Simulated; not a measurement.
# Cu2TmPd, PBE: a self-consistent calculation at fixed positions

Program: an electronic-structure code (development build), plane waves with its own PAW datasets. The cell is a known structure type with other elements put in, then strained and with its atoms displaced. It was generated, and needn't be a real material.

## Input

Lengths are in Å, energies in eV and positions fractional. Keys for the starting density, mixing and convergence are left out.

```yaml
crystal:
  lattice:
    - [-0.001534, 3.088239, 3.086944]
    - [3.083769, 0.002614, 3.082796]
    - [3.085516, 3.085839, 0.000866]
  atoms:
    - { symbol: Cu, position: [0.211926, 0.287725, 0.266713] }
    - { symbol: Cu, position: [0.773853, 0.729791, 0.785226] }
    - { symbol: Tm, position: [0.524672, 0.531101, 0.470268] }
    - { symbol: Pd, position: [0.049071, 0.011996, 0.936521] }
kpoints:
  mp_grid: { grid: [5, 5, 5], shift: [0.5, 0.5, 0.0] }
magnetization:
  spin_polarized: false
scf:
  occupations: { method: fermi_dirac }
  lower_state_search: "off"
hamiltonian:
  pseudopotentials: { kind: paw }
  xc: pbe
basis:
  ecutwfc: 420
```

## Result

- Free energy: -33134.6559 eV per cell, -8283.6640 eV per atom (its zero depends on the PAW datasets)
- Energy extrapolated to zero smearing: -33134.4543 eV per cell
- Valence electrons: 79
- k-points at the start of the run: 63
- Spin: not polarised

Electrons near each atom are the smooth valence density's integral over a sphere (radii in Å: Cu 1.40, Tm 1.40, Pd 1.40). The spheres may overlap, only waves up to 11 Å⁻¹ are summed, and the values aren't ionic charges.

| Atom | Electrons |
|---|---|
| Cu 1 | 18.88 |
| Cu 2 | 18.86 |
| Tm 3 | 21.24 |
| Pd 4 | 17.57 |

Long-wave Fourier components of the smooth valence density, as its integral over the cell times exp(-iG·r), in electrons:

| h k l | d, Å | Re | Im |
|---|---|---|---|
| 1 0 0 | 3.566 | 1.50 | -1.06 |
| 1 1 1 | 3.563 | -6.09 | 3.41 |
| 0 0 1 | 3.562 | -3.07 | 1.62 |
| 0 1 0 | 3.559 | -9.50 | 2.68 |
| 1 0 1 | 3.086 | -0.48 | 4.98 |
| 0 1 1 | 3.085 | -1.27 | 10.0 |
| 1 1 0 | 3.084 | -3.41 | -9.68 |
| 2 1 1 | 2.183 | 43.1 | -9.34 |
| 1 0 -1 | 2.183 | 41.6 | -4.65 |
| 1 1 2 | 2.182 | 42.8 | -4.30 |
| 1 -1 0 | 2.182 | 43.1 | 0.83 |
| 1 2 1 | 2.180 | 43.5 | -10.4 |
| 0 1 -1 | 2.180 | 42.4 | -5.94 |
| 2 0 1 | 1.862 | -13.5 | 0.58 |

This state isn't known to be the ground state.
